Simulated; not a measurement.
# LaSmAl2O6, PBE: a self-consistent calculation at fixed positions

Program: an electronic-structure code (development build), plane waves with its own PAW datasets. The cell is a crystal's, with a point defect. It was generated, and needn't be a real material.

## Input

Lengths are in Å, energies in eV and positions fractional. Keys for the starting density, mixing and convergence are left out.

```yaml
crystal:
  lattice:
    - [2.523768, 1.411251, 4.196254]
    - [-2.603243, 1.429578, 4.238581]
    - [-0.023866, -3.34469, 4.396143]
  atoms:
    - { symbol: La, position: [0.269581, 0.242472, 0.241386] }
    - { symbol: Sm, position: [0.75012, 0.765682, 0.730856] }
    - { symbol: Al, position: [0.026025, 0.001456, 0.981666] }
    - { symbol: Al, position: [0.495919, 0.51833, 0.491218] }
    - { symbol: O, position: [0.753716, 0.733153, 0.259999] }
    - { symbol: O, position: [0.240178, 0.769721, 0.721575] }
    - { symbol: O, position: [0.694614, 0.24318, 0.78774] }
    - { symbol: O, position: [0.222966, 0.283437, 0.767005] }
    - { symbol: O, position: [0.761395, 0.224287, 0.266704] }
    - { symbol: O, position: [0.271246, 0.771977, 0.219927] }
kpoints:
  mp_grid: { grid: [4, 4, 4], shift: [0.5, 0.5, 0.5] }
magnetization:
  spin_polarized: false
scf:
  occupations: { method: gaussian, width: 0.1288 }
  lower_state_search: "off"
hamiltonian:
  pseudopotentials: { kind: paw }
  xc: pbe
basis:
  ecutwfc: 420
```

## Result

- Free energy: -18985.2015 eV per cell, -1898.5201 eV per atom (its zero depends on the PAW datasets)
- Energy extrapolated to zero smearing: -18985.0724 eV per cell
- Valence electrons: 69
- k-points at the start of the run: 32
- Spin: not polarised

Electrons near each atom are the smooth valence density's integral over a sphere (radii in Å: La 1.40, Sm 1.40, Al 1.40, O 0.95). The spheres may overlap, only waves up to 11 Å⁻¹ are summed, and the values aren't ionic charges.

| Atom | Electrons |
|---|---|
| La 1 | 8.30 |
| Sm 2 | 13.64 |
| Al 3 | 4.18 |
| Al 4 | 4.54 |
| O 5 | 5.83 |
| O 6 | 5.84 |
| O 7 | 5.80 |
| O 8 | 5.84 |
| O 9 | 5.79 |
| O 10 | 5.84 |

Long-wave Fourier components of the smooth valence density, as its integral over the cell times exp(-iG·r), in electrons:

| h k l | d, Å | Re | Im |
|---|---|---|---|
| 0 0 1 | 4.573 | -0.06 | 4.77 |
| 1 1 1 | 4.267 | -2.47 | -4.94 |
| 0 1 0 | 4.239 | 2.23 | 5.03 |
| 1 0 0 | 4.177 | -1.57 | 4.56 |
| 0 1 1 | 3.772 | -4.20 | -3.43 |
| 1 0 1 | 3.735 | -3.97 | -1.48 |
| 1 1 0 | 3.684 | -4.32 | 1.66 |
| 1 1 2 | 2.755 | 3.46 | -0.86 |
| 0 1 -1 | 2.705 | 3.12 | -2.07 |
| 1 0 -1 | 2.687 | 2.26 | -1.64 |
| 1 2 1 | 2.587 | 2.81 | -0.33 |
| 1 -1 0 | 2.563 | 2.57 | 0.16 |
| 2 1 1 | 2.547 | 2.98 | -1.14 |
| 0 1 2 | 2.353 | 5.55 | -4.55 |

This state isn't known to be the ground state.
